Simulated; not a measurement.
# ZnPd, a composed functional: a self-consistent calculation at fixed positions

Program: an electronic-structure code (development build), plane waves with its own PAW datasets. The cell is a known structure type with other elements put in, at an estimated volume. It was generated, and needn't be a real material.

## Input

Lengths are in Å, energies in eV and positions fractional. Keys for the starting density, mixing and convergence are left out.

```yaml
crystal:
  lattice:
    - [0.0, 2.25125026, 2.25125026]
    - [2.25125026, 0.0, 2.25125026]
    - [2.25125026, 2.25125026, 0.0]
  atoms:
    - { symbol: Zn, position: [0.0, 0.0, 0.0] }
    - { symbol: Pd, position: [0.5, 0.5, 0.5] }
kpoints:
  mp_grid: { grid: [7, 7, 7], shift: [0.0, 0.0, 0.0] }
magnetization:
  spin_polarized: false
scf:
  occupations: { method: fermi_dirac }
  lower_state_search: "off"
hamiltonian:
  pseudopotentials: { kind: paw }
  xc: { exchange: pbe, correlation: lda }
basis:
  ecutwfc: 420
```

## Result

- Free energy: -10374.4925 eV per cell, -5187.2462 eV per atom (its zero depends on the PAW datasets)
- Energy extrapolated to zero smearing: -10374.4813 eV per cell
- Valence electrons: 30
- k-points at the start of the run: 20
- Spin: not polarised

Electrons near each atom are the smooth valence density's integral over a sphere (radii in Å: Zn 1.40, Pd 1.40). The spheres may overlap, only waves up to 11 Å⁻¹ are summed, and the values aren't ionic charges.

| Atom | Electrons |
|---|---|
| Zn 1 | 12.84 |
| Pd 2 | 18.07 |

Long-wave Fourier components of the smooth valence density, as its integral over the cell times exp(-iG·r), in electrons:

| h k l | d, Å | Re | Im |
|---|---|---|---|
| 0 0 1 | 2.599 | -2.55 | 0.00 |
| 0 1 0 | 2.599 | -2.55 | 0.00 |
| 1 0 0 | 2.599 | -2.55 | 0.00 |
| 1 1 1 | 2.599 | -2.55 | 0.00 |
| 0 1 1 | 2.251 | 15.8 | 0.00 |
| 1 0 1 | 2.251 | 15.8 | 0.00 |
| 1 1 0 | 2.251 | 15.8 | 0.00 |
| 1 2 1 | 1.592 | 10.0 | 0.00 |
| 2 1 1 | 1.592 | 10.0 | 0.00 |
| 0 1 -1 | 1.592 | 10.0 | 0.00 |
| 1 0 -1 | 1.592 | 10.0 | 0.00 |
| 1 1 2 | 1.592 | 10.0 | 0.00 |
| 1 -1 0 | 1.592 | 10.0 | 0.00 |
| 0 1 2 | 1.358 | 1.09 | 0.00 |

This state isn't known to be the ground state.
